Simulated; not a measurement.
# LuFe2O4, PBE: a self-consistent calculation at fixed positions

Program: an electronic-structure code (development build), plane waves with its own PAW datasets. The cell is disordered. It was generated, and needn't be a real material.

## Input

Lengths are in Å, energies in eV and positions fractional. Keys for the starting density, mixing and convergence are left out.

```yaml
crystal:
  lattice:
    - [4.714598, -0.056916, -0.313867]
    - [-0.545464, 4.921822, 0.474178]
    - [-0.598918, -1.178423, 3.833943]
  atoms:
    - { symbol: Lu, position: [0.459469, 0.040054, 0.671542] }
    - { symbol: Fe, position: [0.730794, 0.436468, 0.334523] }
    - { symbol: Fe, position: [0.874205, 0.920817, 0.230034] }
    - { symbol: O, position: [0.243532, 0.536361, 0.419346] }
    - { symbol: O, position: [0.219236, 0.216563, 0.14945] }
    - { symbol: O, position: [0.026303, 0.545211, 0.013747] }
    - { symbol: O, position: [0.996861, 0.243452, 0.701109] }
kpoints:
  mp_grid: { grid: [4, 4, 5], shift: [0.0, 0.0, 0.5] }
magnetization:
  spin_polarized: false
scf:
  occupations: { method: fermi_dirac }
  lower_state_search: "off"
hamiltonian:
  pseudopotentials: { kind: paw }
  xc: pbe
basis:
  ecutwfc: 420
```

## Result

- Free energy: -25949.9437 eV per cell, -3707.1348 eV per atom (its zero depends on the PAW datasets)
- Energy extrapolated to zero smearing: -25949.7682 eV per cell
- Valence electrons: 81
- k-points at the start of the run: 42
- Spin: not polarised

Electrons near each atom are the smooth valence density's integral over a sphere (radii in Å: Lu 1.40, Fe 1.40, O 0.95). The spheres may overlap, only waves up to 11 Å⁻¹ are summed, and the values aren't ionic charges.

| Atom | Electrons |
|---|---|
| Lu 1 | 22.75 |
| Fe 2 | 15.34 |
| Fe 3 | 15.50 |
| O 4 | 5.41 |
| O 5 | 5.48 |
| O 6 | 5.41 |
| O 7 | 5.49 |

Long-wave Fourier components of the smooth valence density, as its integral over the cell times exp(-iG·r), in electrons:

| h k l | d, Å | Re | Im |
|---|---|---|---|
| 0 1 0 | 4.820 | 10.9 | -11.8 |
| 1 0 0 | 4.555 | -0.47 | 6.94 |
| 0 0 1 | 3.876 | -12.1 | -8.84 |
| 1 -1 0 | 3.636 | -9.09 | -8.73 |
| 0 1 -1 | 3.396 | -8.46 | -12.2 |
| 1 0 -1 | 3.369 | -3.36 | 17.1 |
| 1 1 0 | 3.059 | -15.3 | 1.16 |
| 1 1 -1 | 2.841 | -8.27 | 23.8 |
| 0 1 1 | 2.747 | 5.10 | 18.5 |
| 1 -1 -1 | 2.688 | 9.74 | 26.3 |
| 1 0 1 | 2.659 | 26.7 | -18.9 |
| 1 -1 1 | 2.617 | 7.45 | -17.7 |
| 0 2 0 | 2.410 | 24.5 | 2.55 |
| 1 -2 0 | 2.299 | 7.08 | -2.48 |

This state isn't known to be the ground state.
